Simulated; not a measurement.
# Eu2MgCu, HSE06: a self-consistent calculation at fixed positions

Program: an electronic-structure code (development build), plane waves with its own PAW datasets. The cell is a known structure type with other elements put in, then strained and with its atoms displaced. It was generated, and needn't be a real material.

## Input

Lengths are in Å, energies in eV and positions fractional. Keys for the starting density, mixing and convergence are left out.

```yaml
crystal:
  lattice:
    - [0.021402, 3.510492, 3.609703]
    - [3.55754, 0.038321, 3.592784]
    - [3.553364, 3.489396, 0.042498]
  atoms:
    - { symbol: Eu, position: [0.258847, 0.219364, 0.271523], spin: 7.0 }
    - { symbol: Eu, position: [0.71841, 0.749764, 0.75551], spin: 7.0 }
    - { symbol: Mg, position: [0.006601, 0.997891, 0.991884] }
    - { symbol: Cu, position: [0.513133, 0.475244, 0.484136], spin: 1.0 }
kpoints:
  mp_grid: { grid: [3, 3, 3], shift: [0, 0, 0] }
magnetization:
  spin_polarized: true
scf:
  occupations: { method: fermi_dirac }
hamiltonian:
  pseudopotentials: { kind: paw }
  xc: hse06
basis:
  ecutwfc: 420
```

## Result

The hybrid ran on the mesh above. Its free energy and density were then corrected to a 5×5×5 mesh, by adding the change that a PBE run showed between the two meshes.

- Free energy: -26084.3674 eV per cell, -6521.0918 eV per atom (its zero depends on the PAW datasets)
- Valence electrons: 63
- k-points at the start of the run: 14
- Spin: collinear
- Total spin moment of the cell: about 15.2 μB

Electrons near each atom are the smooth valence density's integral over a sphere (radii in Å: Eu 1.40, Mg 1.40, Cu 1.40). The spheres may overlap, only waves up to 11 Å⁻¹ are summed, and the values aren't ionic charges. The spin moments are the program's own, from other spheres that don't overlap.

| Atom | Electrons | Spin moment, μB |
|---|---|---|
| Eu 1 | 15.03 | 6.93 |
| Eu 2 | 15.02 | 6.93 |
| Mg 3 | 9.17 | 0.10 |
| Cu 4 | 18.49 | 0.08 |

Long-wave Fourier components of the smooth valence density, as its integral over the cell times exp(-iG·r), in electrons:

| h k l | d, Å | Re | Im |
|---|---|---|---|
| 1 1 1 | 4.120 | -6.12 | -2.48 |
| 1 0 0 | 4.088 | -11.4 | 0.80 |
| 0 1 0 | 4.061 | -5.84 | -2.22 |
| 0 0 1 | 4.055 | -9.47 | -1.11 |
| 1 1 0 | 3.579 | 1.27 | -2.83 |
| 0 1 1 | 3.545 | 0.56 | 4.19 |
| 1 0 1 | 3.480 | 1.54 | 0.63 |
| 1 2 1 | 2.528 | 35.4 | 7.52 |
| 2 1 1 | 2.517 | 35.7 | 3.57 |
| 1 0 -1 | 2.510 | 35.7 | -0.47 |
| 1 1 2 | 2.489 | 35.3 | 4.02 |
| 1 -1 0 | 2.478 | 35.1 | -3.88 |
| 0 1 -1 | 2.475 | 35.3 | 3.39 |
| 2 2 1 | 2.166 | -7.22 | -3.35 |

This state isn't known to be the ground state.
